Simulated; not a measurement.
# BaTiO3, PBE: a self-consistent calculation at fixed positions

Program: an electronic-structure code (development build), plane waves with its own PAW datasets. The cell is strained, with displaced atoms. It was generated, and needn't be a real material.

## Input

Lengths are in Å, energies in eV and positions fractional. Keys for the starting density, mixing and convergence are left out.

```yaml
crystal:
  lattice:
    - [4.079017, -0.023957, 0.009936]
    - [-0.013638, 4.063245, 0.017057]
    - [0.020194, 0.02723, 4.018558]
  atoms:
    - { symbol: Ba, position: [0.010357, 0.024878, 0.00764] }
    - { symbol: Ti, position: [0.488249, 0.454874, 0.486274], spin: 1, spin_axis: [0.99998, -0.00587, 0.00244] }
    - { symbol: O, position: [0.510727, 0.479123, 0.990001] }
    - { symbol: O, position: [0.030923, 0.513857, 0.529806] }
    - { symbol: O, position: [0.528984, 0.01006, 0.553165] }
kpoints:
  mp_grid: { grid: [5, 5, 5], shift: [0.5, 0.0, 0.0] }
magnetization:
  noncollinear: true
  spin_orbit: false
scf:
  occupations: { method: fermi_dirac }
hamiltonian:
  pseudopotentials: { kind: paw }
  xc: pbe
basis:
  ecutwfc: 420
```

## Result

The moments were held by a constraint that the input above leaves out: spin_locking {"lock_directions": true}.

- Free energy: -10159.2136 eV per cell, -2031.8427 eV per atom (its zero depends on the PAW datasets)
- Energy extrapolated to zero smearing: -10159.2136 eV per cell
- Valence electrons: 40
- k-points at the start of the run: 63
- Spin: spinor wavefunctions, with every site's spin moment under 0.01 μB

Electrons near each atom are the smooth valence density's integral over a sphere (radii in Å: Ba 1.40, Ti 1.40, O 0.95). The spheres may overlap, only waves up to 11 Å⁻¹ are summed, and the values aren't ionic charges.

| Atom | Electrons |
|---|---|
| Ba 1 | 7.44 |
| Ti 2 | 11.78 |
| O 3 | 5.69 |
| O 4 | 5.68 |
| O 5 | 5.70 |

Long-wave Fourier components of the smooth valence density, as its integral over the cell times exp(-iG·r), in electrons:

| h k l | d, Å | Re | Im |
|---|---|---|---|
| 1 0 0 | 4.079 | -8.54 | -0.73 |
| 0 1 0 | 4.063 | -8.23 | -3.86 |
| 0 0 1 | 4.018 | -8.13 | 2.00 |
| 1 -1 0 | 2.892 | 5.55 | -1.04 |
| 1 0 1 | 2.873 | 5.32 | 0.27 |
| 0 1 1 | 2.873 | 5.41 | 1.56 |
| 1 1 0 | 2.865 | 5.47 | 4.37 |
| 1 0 -1 | 2.852 | 5.60 | 1.15 |
| 0 1 -1 | 2.841 | 5.58 | 0.01 |
| 1 -1 -1 | 2.350 | 7.23 | 2.08 |
| 1 1 1 | 2.347 | 6.65 | -6.27 |
| 1 -1 1 | 2.345 | 6.68 | -2.40 |
| 1 1 -1 | 2.319 | 7.19 | -1.90 |
| 2 0 0 | 2.039 | 14.8 | -2.15 |
